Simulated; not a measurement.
# Tb2Bi2, a composed functional: a self-consistent calculation at fixed positions

Program: an electronic-structure code (development build), plane waves with its own PAW datasets. The cell is disordered. It was generated, and needn't be a real material.

## Input

Lengths are in Å, energies in eV and positions fractional. Keys for the starting density, mixing and convergence are left out.

```yaml
crystal:
  lattice:
    - [5.254797, -0.822007, -0.092935]
    - [0.160455, 4.213162, 0.037925]
    - [-1.103795, -0.149954, 5.62443]
  atoms:
    - { symbol: Tb, position: [0.926796, 0.63039, 0.841471] }
    - { symbol: Tb, position: [0.315647, 0.688191, 0.405552] }
    - { symbol: Bi, position: [0.85723, 0.116459, 0.283699] }
    - { symbol: Bi, position: [0.436027, 0.140449, 0.876484] }
kpoints:
  mp_grid: { grid: [4, 4, 3], shift: [0.0, 0.5, 0.0] }
magnetization:
  spin_polarized: false
scf:
  occupations: { method: fermi_dirac }
  lower_state_search: standard
hamiltonian:
  pseudopotentials: { kind: paw }
  xc: { exchange: r2scan, correlation: pbe }
basis:
  ecutwfc: 500
```

## Result

- Free energy: -44721.0540 eV per cell, -11180.2635 eV per atom (its zero depends on the PAW datasets)
- Energy extrapolated to zero smearing: -44720.8912 eV per cell
- Valence electrons: 68
- k-points at the start of the run: 24
- Spin: not polarised

Electrons near each atom are the smooth valence density's integral over a sphere (radii in Å: Tb 1.40, Bi 1.40). The spheres may overlap, only waves up to 11 Å⁻¹ are summed, and the values aren't ionic charges.

| Atom | Electrons |
|---|---|
| Tb 1 | 16.75 |
| Tb 2 | 16.77 |
| Bi 3 | 13.02 |
| Bi 4 | 13.02 |

Long-wave Fourier components of the smooth valence density, as its integral over the cell times exp(-iG·r), in electrons:

| h k l | d, Å | Re | Im |
|---|---|---|---|
| 0 0 1 | 5.607 | 1.62 | 1.06 |
| 1 0 0 | 5.168 | 4.20 | -2.72 |
| 1 0 -1 | 4.267 | 4.80 | 9.14 |
| 0 1 0 | 4.182 | -0.43 | 8.28 |
| 1 -1 0 | 3.469 | -15.7 | -2.78 |
| 1 0 1 | 3.459 | 1.51 | 9.44 |
| 0 1 -1 | 3.435 | 4.12 | -1.25 |
| 0 1 1 | 3.275 | -0.34 | -15.0 |
| 1 -1 -1 | 3.089 | -24.3 | -21.2 |
| 1 1 0 | 3.069 | 1.56 | 8.86 |
| 1 1 -1 | 2.894 | -16.7 | 31.7 |
| 1 -1 1 | 2.829 | 28.9 | -18.5 |
| 0 0 2 | 2.804 | -6.97 | 30.6 |
| 1 0 -2 | 2.712 | -14.8 | -10.8 |

This state isn't known to be the ground state.
